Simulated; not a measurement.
# TeK2Cl5Sb, PBE: a self-consistent calculation at fixed positions

Program: an electronic-structure code (development build), plane waves with its own PAW datasets. The cell is a crystal's, with a point defect. It was generated, and needn't be a real material.

## Input

Lengths are in Å, energies in eV and positions fractional. Keys for the starting density, mixing and convergence are left out.

```yaml
crystal:
  lattice:
    - [0.150473, 6.988555, -0.075027]
    - [7.217352, 0.150473, 0.318567]
    - [3.45865, 3.622567, -5.012871]
  atoms:
    - { symbol: Te, position: [0.005431, 0.009999, 0.985727] }
    - { symbol: K, position: [0.245644, 0.762171, 0.51469] }
    - { symbol: K, position: [0.771558, 0.249238, 0.492453] }
    - { symbol: Cl, position: [0.247039, 0.233242, 0.510774] }
    - { symbol: Cl, position: [0.749864, 0.75915, 0.510747] }
    - { symbol: Cl, position: [0.255177, 0.237257, 0.000812] }
    - { symbol: Sb, position: [0.256884, 0.744303, 0.992591] }
    - { symbol: Cl, position: [0.753666, 0.758232, 0.988513] }
    - { symbol: Cl, position: [0.77185, 0.232609, 0.00157] }
kpoints:
  mp_grid: { grid: [3, 3, 4], shift: [0.0, 0.5, 0.0] }
magnetization:
  spin_polarized: false
scf:
  occupations: { method: fermi_dirac }
  lower_state_search: "off"
hamiltonian:
  pseudopotentials: { kind: paw }
  xc: pbe
basis:
  ecutwfc: 420
```

## Result

- Free energy: -21943.3902 eV per cell, -2438.1545 eV per atom (its zero depends on the PAW datasets)
- Energy extrapolated to zero smearing: -21943.3176 eV per cell
- Valence electrons: 84
- k-points at the start of the run: 19
- Spin: not polarised

Electrons near each atom are the smooth valence density's integral over a sphere (radii in Å: Te 1.40, K 1.40, Cl 1.28, Sb 1.40). The spheres may overlap, only waves up to 11 Å⁻¹ are summed, and the values aren't ionic charges.

| Atom | Electrons |
|---|---|
| Te 1 | 14.24 |
| K 2 | 7.81 |
| K 3 | 7.80 |
| Cl 4 | 6.23 |
| Cl 5 | 6.16 |
| Cl 6 | 6.20 |
| Sb 7 | 13.14 |
| Cl 8 | 6.18 |
| Cl 9 | 6.34 |

Long-wave Fourier components of the smooth valence density, as its integral over the cell times exp(-iG·r), in electrons:

| h k l | d, Å | Re | Im |
|---|---|---|---|
| 0 1 0 | 6.146 | 16.1 | 6.29 |
| 1 0 1 | 5.834 | 13.4 | -6.30 |
| 1 0 0 | 5.705 | 14.7 | -7.46 |
| 0 1 1 | 5.654 | 10.5 | 7.34 |
| 1 1 1 | 5.123 | 16.5 | 1.16 |
| 0 0 1 | 5.119 | 16.5 | 3.09 |
| 1 -1 0 | 4.903 | 3.36 | 2.20 |
| 1 1 0 | 3.706 | 19.4 | -2.47 |
| 1 -1 1 | 3.686 | 7.84 | 2.84 |
| 0 2 1 | 3.596 | 7.54 | -4.21 |
| 1 1 2 | 3.541 | 18.9 | 0.40 |
| 2 0 1 | 3.491 | 7.47 | 0.04 |
| 1 -1 -1 | 3.412 | 7.24 | 0.49 |
| 0 1 -1 | 3.194 | 10.7 | 3.95 |

This state isn't known to be the ground state.
